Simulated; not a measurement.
# K2PtBr6, PBE: a self-consistent calculation at fixed positions

Program: an electronic-structure code (development build), plane waves with its own PAW datasets. The cell is a known structure type with other elements put in, then strained and with its atoms displaced. It was generated, and needn't be a real material.

## Input

Lengths are in Å, energies in eV and positions fractional. Keys for the starting density, mixing and convergence are left out.

```yaml
crystal:
  lattice:
    - [0.021187, 5.456833, 5.464346]
    - [5.439082, 0.038446, 5.447088]
    - [5.39859, 5.399082, 0.078939]
  atoms:
    - { symbol: K, position: [0.246214, 0.250294, 0.230259] }
    - { symbol: K, position: [0.733417, 0.766877, 0.734724] }
    - { symbol: Pt, position: [0.013488, 0.98697, 0.994996] }
    - { symbol: Br, position: [0.754052, 0.239581, 0.247773] }
    - { symbol: Br, position: [0.288473, 0.749969, 0.241942] }
    - { symbol: Br, position: [0.260994, 0.760015, 0.744163] }
    - { symbol: Br, position: [0.736987, 0.273673, 0.761567] }
    - { symbol: Br, position: [0.247671, 0.244813, 0.752827] }
    - { symbol: Br, position: [0.762031, 0.769087, 0.254528] }
kpoints:
  mp_grid: { grid: [3, 3, 3], shift: [0.0, 0.5, 0.0] }
magnetization:
  spin_polarized: false
scf:
  occupations: { method: fermi_dirac }
  lower_state_search: "off"
hamiltonian:
  pseudopotentials: { kind: paw }
  xc: pbe
basis:
  ecutwfc: 420
```

## Result

- Free energy: -32305.6039 eV per cell, -3589.5115 eV per atom (its zero depends on the PAW datasets)
- Energy extrapolated to zero smearing: -32305.5849 eV per cell
- Valence electrons: 78
- k-points at the start of the run: 14
- Spin: not polarised

Electrons near each atom are the smooth valence density's integral over a sphere (radii in Å: K 1.40, Pt 1.40, Br 1.40). The spheres may overlap, only waves up to 11 Å⁻¹ are summed, and the values aren't ionic charges.

| Atom | Electrons |
|---|---|
| K 1 | 7.77 |
| K 2 | 7.77 |
| Pt 3 | 16.59 |
| Br 4 | 5.96 |
| Br 5 | 5.93 |
| Br 6 | 6.00 |
| Br 7 | 5.94 |
| Br 8 | 5.98 |
| Br 9 | 6.02 |

Long-wave Fourier components of the smooth valence density, as its integral over the cell times exp(-iG·r), in electrons:

| h k l | d, Å | Re | Im |
|---|---|---|---|
| 1 1 1 | 6.301 | 17.4 | 0.22 |
| 1 0 0 | 6.269 | 13.5 | -1.23 |
| 0 1 0 | 6.242 | 17.3 | 1.23 |
| 0 0 1 | 6.180 | 16.4 | 0.49 |
| 1 1 0 | 5.415 | 11.3 | -1.53 |
| 1 0 1 | 5.408 | 11.7 | -3.12 |
| 0 1 1 | 5.408 | 11.2 | -0.99 |
| 2 1 1 | 3.861 | 16.9 | 3.99 |
| 1 2 1 | 3.849 | 16.6 | 1.62 |
| 1 -1 0 | 3.831 | 16.5 | -0.20 |
| 1 1 2 | 3.817 | 16.3 | 3.99 |
| 1 0 -1 | 3.805 | 16.2 | -1.93 |
| 0 1 -1 | 3.793 | 16.3 | -0.81 |
| 2 2 1 | 3.290 | 10.7 | 0.80 |

This state isn't known to be the ground state.
